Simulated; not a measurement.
# ReMgSr2O6, PBEsol: a self-consistent calculation at fixed positions

Program: an electronic-structure code (development build), plane waves with its own PAW datasets. The cell is a known structure type with other elements put in, at an estimated volume. It was generated, and needn't be a real material.

## Input

Lengths are in Å, energies in eV and positions fractional. Keys for the starting density, mixing and convergence are left out.

```yaml
crystal:
  lattice:
    - [0.0, 3.99290945, 3.99290945]
    - [3.99290945, 0.0, 3.99290945]
    - [3.99290945, 3.99290945, 0.0]
  atoms:
    - { symbol: Re, position: [0.0, 0.0, 0.0], spin: 1.0 }
    - { symbol: Mg, position: [0.5, 0.5, 0.5] }
    - { symbol: Sr, position: [0.25, 0.25, 0.25] }
    - { symbol: Sr, position: [0.75, 0.75, 0.75] }
    - { symbol: O, position: [0.762966143, 0.237033857, 0.237033857] }
    - { symbol: O, position: [0.237033857, 0.762966143, 0.762966143] }
    - { symbol: O, position: [0.237033857, 0.762966143, 0.237033857] }
    - { symbol: O, position: [0.762966143, 0.237033857, 0.762966143] }
    - { symbol: O, position: [0.237033857, 0.237033857, 0.762966143] }
    - { symbol: O, position: [0.762966143, 0.762966143, 0.237033857] }
kpoints:
  mp_grid: { grid: [4, 4, 4], shift: [0.0, 0.0, 0.0] }
magnetization:
  spin_polarized: true
scf:
  occupations: { method: fermi_dirac }
hamiltonian:
  pseudopotentials: { kind: paw }
  xc: pbesol
basis:
  ecutwfc: 420
```

## Result

- Free energy: -23008.8631 eV per cell, -2300.8863 eV per atom (its zero depends on the PAW datasets)
- Energy extrapolated to zero smearing: -23008.7928 eV per cell
- Valence electrons: 81
- k-points at the start of the run: 8
- Spin: collinear, with every site's spin moment under 0.01 μB

Electrons near each atom are the smooth valence density's integral over a sphere (radii in Å: Re 1.40, Mg 1.40, Sr 1.40, O 0.95). The spheres may overlap, only waves up to 11 Å⁻¹ are summed, and the values aren't ionic charges.

| Atom | Electrons |
|---|---|
| Re 1 | 15.01 |
| Mg 2 | 9.59 |
| Sr 3 | 8.01 |
| Sr 4 | 8.01 |
| O 5 | 5.73 |
| O 6 | 5.73 |
| O 7 | 5.73 |
| O 8 | 5.73 |
| O 9 | 5.73 |
| O 10 | 5.73 |

Long-wave Fourier components of the smooth valence density, as its integral over the cell times exp(-iG·r), in electrons:

| h k l | d, Å | Re | Im |
|---|---|---|---|
| 0 0 1 | 4.611 | 5.39 | 0.00 |
| 0 1 0 | 4.611 | 5.39 | 0.00 |
| 1 0 0 | 4.611 | 5.39 | 0.00 |
| 1 1 1 | 4.611 | 5.39 | 0.00 |
| 0 1 1 | 3.993 | 16.3 | 0.00 |
| 1 0 1 | 3.993 | 16.3 | 0.00 |
| 1 1 0 | 3.993 | 16.3 | 0.00 |
| 0 1 -1 | 2.823 | 14.5 | 0.00 |
| 1 0 -1 | 2.823 | 14.5 | 0.00 |
| 1 1 2 | 2.823 | 14.5 | 0.00 |
| 1 2 1 | 2.823 | 14.5 | 0.00 |
| 1 -1 0 | 2.823 | 14.5 | 0.00 |
| 2 1 1 | 2.823 | 14.5 | 0.00 |
| 0 1 2 | 2.408 | -0.86 | 0.00 |

This state isn't known to be the ground state.
